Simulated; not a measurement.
# Pr2Bi2, PBE: a self-consistent calculation at fixed positions

Program: an electronic-structure code (development build), plane waves with its own PAW datasets. The cell matches entry 9008699 of the Crystallography Open Database, at 1.042 times its volume per atom.

## Input

Lengths are in Å, energies in eV and positions fractional. Keys for the starting density, mixing and convergence are left out.

```yaml
crystal:
  lattice:
    - [0.0, 6.53726711, 6.53726711]
    - [3.26863356, 0.0, 3.26863356]
    - [3.26863356, 3.26863356, 0.0]
  atoms:
    - { symbol: Pr, position: [0.0, 0.0, 0.0], spin: 2.0 }
    - { symbol: Pr, position: [0.5, 0.0, 0.0], spin: -2.0 }
    - { symbol: Bi, position: [0.25, 0.5, 0.5], spin: 0.0 }
    - { symbol: Bi, position: [0.75, 0.5, 0.5], spin: 0.0 }
kpoints:
  mp_grid: { grid: [3, 5, 5], shift: [0.5, 0.5, 0.5] }
magnetization:
  spin_polarized: true
scf:
  occupations: { method: fermi_dirac, width: 0.147 }
hamiltonian:
  pseudopotentials: { kind: paw }
  xc: pbe
basis:
  ecutwfc: 420
```

## Result

- Free energy: -38666.1813 eV per cell, -9666.5453 eV per atom (its zero depends on the PAW datasets)
- Energy extrapolated to zero smearing: -38665.8202 eV per cell
- Valence electrons: 56
- k-points at the start of the run: 24
- Spin: collinear
- Total spin moment of the cell: about 0.0 μB

Electrons near each atom are the smooth valence density's integral over a sphere (radii in Å: Pr 1.40, Bi 1.40). The spheres may overlap, only waves up to 11 Å⁻¹ are summed, and the values aren't ionic charges. The spin moments are the program's own, from other spheres that don't overlap.

| Atom | Electrons | Spin moment, μB |
|---|---|---|
| Pr 1 | 10.39 | 2.18 |
| Pr 2 | 10.39 | -2.18 |
| Bi 3 | 13.04 | 0.00 |
| Bi 4 | 13.04 | 0.00 |

Long-wave Fourier components of the smooth valence density, as its integral over the cell times exp(-iG·r), in electrons:

| h k l | d, Å | Re | Im |
|---|---|---|---|
| 2 1 1 | 3.774 | -5.02 | 0.00 |
| 0 1 0 | 3.774 | -5.03 | 0.00 |
| 0 0 1 | 3.774 | -5.03 | 0.00 |
| 2 0 0 | 3.774 | -5.01 | 0.00 |
| 2 0 1 | 3.269 | 29.8 | 0.00 |
| 2 1 0 | 3.269 | 29.8 | 0.00 |
| 0 1 1 | 3.269 | 29.8 | 0.00 |
| 2 1 2 | 2.311 | 18.3 | 0.00 |
| 2 2 1 | 2.311 | 18.3 | 0.00 |
| 0 1 -1 | 2.311 | 18.3 | 0.00 |
| 4 1 1 | 2.311 | 18.3 | 0.00 |
| 2 0 -1 | 2.311 | 18.3 | 0.00 |
| 2 -1 0 | 2.311 | 18.3 | 0.00 |
| 2 0 2 | 1.971 | -3.50 | 0.00 |

This state isn't known to be the ground state. An open f shell has many self-consistent states, and a run often ends in a higher one.
